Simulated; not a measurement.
# Nb4Pd2O8, r2SCAN: a self-consistent calculation at fixed positions

Program: an electronic-structure code (development build), plane waves with its own PAW datasets. The cell is a known structure type with other elements put in, at an estimated volume. It was generated, and needn't be a real material.

## Input

Lengths are in Å, energies in eV and positions fractional. Keys for the starting density, mixing and convergence are left out.

```yaml
crystal:
  lattice:
    - [0.0, 0.0, 5.274985]
    - [3.848891, -3.848891, 2.637493]
    - [3.848891, 3.848891, -2.637493]
  atoms:
    - { symbol: Nb, position: [0.3222, 0.8556, 0.5] }
    - { symbol: Nb, position: [0.1778, 0.5, 0.8556] }
    - { symbol: Nb, position: [0.6778, 0.1444, 0.5] }
    - { symbol: Nb, position: [0.8222, 0.5, 0.1444] }
    - { symbol: Pd, position: [0.1699, 0.0, 0.0] }
    - { symbol: Pd, position: [0.6699, 0.0, 0.0] }
    - { symbol: O, position: [0.248, 0.112, 0.308] }
    - { symbol: O, position: [0.36, 0.692, 0.112] }
    - { symbol: O, position: [0.052, 0.888, 0.692] }
    - { symbol: O, position: [0.94, 0.308, 0.888] }
    - { symbol: O, position: [0.748, 0.692, 0.888] }
    - { symbol: O, position: [0.86, 0.888, 0.308] }
    - { symbol: O, position: [0.552, 0.308, 0.112] }
    - { symbol: O, position: [0.44, 0.112, 0.692] }
kpoints:
  mp_grid: { grid: [4, 4, 4], shift: [0.0, 0.5, 0.5] }
magnetization:
  spin_polarized: false
scf:
  occupations: { method: fermi_dirac }
  lower_state_search: "off"
hamiltonian:
  pseudopotentials: { kind: paw }
  xc: r2scan
basis:
  ecutwfc: 500
```

## Result

- Free energy: -36766.9821 eV per cell, -2626.2130 eV per atom (its zero depends on the PAW datasets)
- Energy extrapolated to zero smearing: -36766.8978 eV per cell
- Valence electrons: 136
- k-points at the start of the run: 11
- Spin: not polarised

Electrons near each atom are the smooth valence density's integral over a sphere (radii in Å: Nb 1.40, Pd 1.40, O 0.95). The spheres may overlap, only waves up to 11 Å⁻¹ are summed, and the values aren't ionic charges.

| Atom | Electrons |
|---|---|
| Nb 1 | 11.81 |
| Nb 2 | 11.81 |
| Nb 3 | 11.81 |
| Nb 4 | 11.81 |
| Pd 5 | 19.51 |
| Pd 6 | 19.51 |
| O 7 | 5.99 |
| O 8 | 5.99 |
| O 9 | 5.99 |
| O 10 | 5.99 |
| O 11 | 5.99 |
| O 12 | 5.99 |
| O 13 | 5.99 |
| O 14 | 5.99 |

Long-wave Fourier components of the smooth valence density, as its integral over the cell times exp(-iG·r), in electrons:

| h k l | d, Å | Re | Im |
|---|---|---|---|
| 0 0 1 | 5.443 | 31.9 | 0.00 |
| 0 1 0 | 5.443 | 31.9 | 0.00 |
| 0 1 1 | 3.849 | -4.50 | 0.00 |
| 0 1 -1 | 3.849 | -4.50 | 0.00 |
| 1 0 1 | 2.883 | 11.6 | 8.88 |
| 1 0 -2 | 2.883 | -11.6 | -8.88 |
| 1 1 1 | 2.883 | -11.6 | -8.88 |
| 1 1 -2 | 2.883 | 11.6 | 8.88 |
| 1 2 0 | 2.883 | 11.6 | 8.88 |
| 1 -1 0 | 2.883 | -11.6 | -8.88 |
| 1 -1 -1 | 2.883 | 11.6 | 8.88 |
| 1 2 -1 | 2.883 | -11.6 | -8.88 |
| 0 0 2 | 2.722 | 21.4 | 0.00 |
| 0 2 0 | 2.722 | 21.4 | 0.00 |

This state isn't known to be the ground state.
